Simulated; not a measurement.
# Be2Pd2, a composed functional: a self-consistent calculation at fixed positions

Program: an electronic-structure code (development build), plane waves with its own PAW datasets. The cell is disordered. It was generated, and needn't be a real material.

## Input

Lengths are in Å, energies in eV and positions fractional. Keys for the starting density, mixing and convergence are left out.

```yaml
crystal:
  lattice:
    - [3.891671, -1.193365, -0.311014]
    - [-0.032766, 3.710159, -0.484389]
    - [-0.232402, -0.165457, 3.404009]
  atoms:
    - { symbol: Be, position: [0.373763, 0.103517, 0.562231] }
    - { symbol: Be, position: [0.017262, 0.811596, 0.852618] }
    - { symbol: Pd, position: [0.935597, 0.318003, 0.305652] }
    - { symbol: Pd, position: [0.495639, 0.642191, 0.069719] }
kpoints:
  mp_grid: { grid: [5, 5, 5], shift: [0.0, 0.0, 0.5] }
magnetization:
  spin_polarized: false
scf:
  occupations: { method: fermi_dirac }
  lower_state_search: "off"
hamiltonian:
  pseudopotentials: { kind: paw }
  xc:
    exchange: { pbe: { weight: 1.0, kappa: 0.609, mu: 0.1898 } }
    correlation: lyp
basis:
  ecutwfc: 420
```

## Result

- Free energy: -14070.2272 eV per cell, -3517.5568 eV per atom (its zero depends on the PAW datasets)
- Energy extrapolated to zero smearing: -14070.2068 eV per cell
- Valence electrons: 40
- k-points at the start of the run: 63
- Spin: not polarised

Electrons near each atom are the smooth valence density's integral over a sphere (radii in Å: Be 1.31, Pd 1.40). The spheres may overlap, only waves up to 11 Å⁻¹ are summed, and the values aren't ionic charges.

| Atom | Electrons |
|---|---|
| Be 1 | 2.08 |
| Be 2 | 2.22 |
| Pd 3 | 17.57 |
| Pd 4 | 17.60 |

Long-wave Fourier components of the smooth valence density, as its integral over the cell times exp(-iG·r), in electrons:

| h k l | d, Å | Re | Im |
|---|---|---|---|
| 1 0 0 | 3.839 | -0.80 | 4.20 |
| 0 1 0 | 3.492 | -12.5 | -1.42 |
| 0 0 1 | 3.302 | 6.81 | -16.2 |
| 1 -1 0 | 3.125 | -1.51 | 16.5 |
| 1 0 -1 | 2.775 | -16.9 | 3.10 |
| 0 1 -1 | 2.723 | 1.09 | 4.15 |
| 1 -1 1 | 2.325 | 16.3 | 8.48 |
| 1 0 1 | 2.299 | -7.41 | -5.14 |
| 1 1 0 | 2.251 | 5.36 | -15.2 |
| 1 -1 -1 | 2.218 | -1.57 | 0.46 |
| 0 1 1 | 2.169 | -7.97 | 14.0 |
| 1 1 -1 | 2.130 | 15.1 | -0.69 |
| 2 -1 0 | 1.967 | -11.1 | -3.51 |
| 2 0 0 | 1.919 | 11.7 | 5.38 |

This state isn't known to be the ground state.
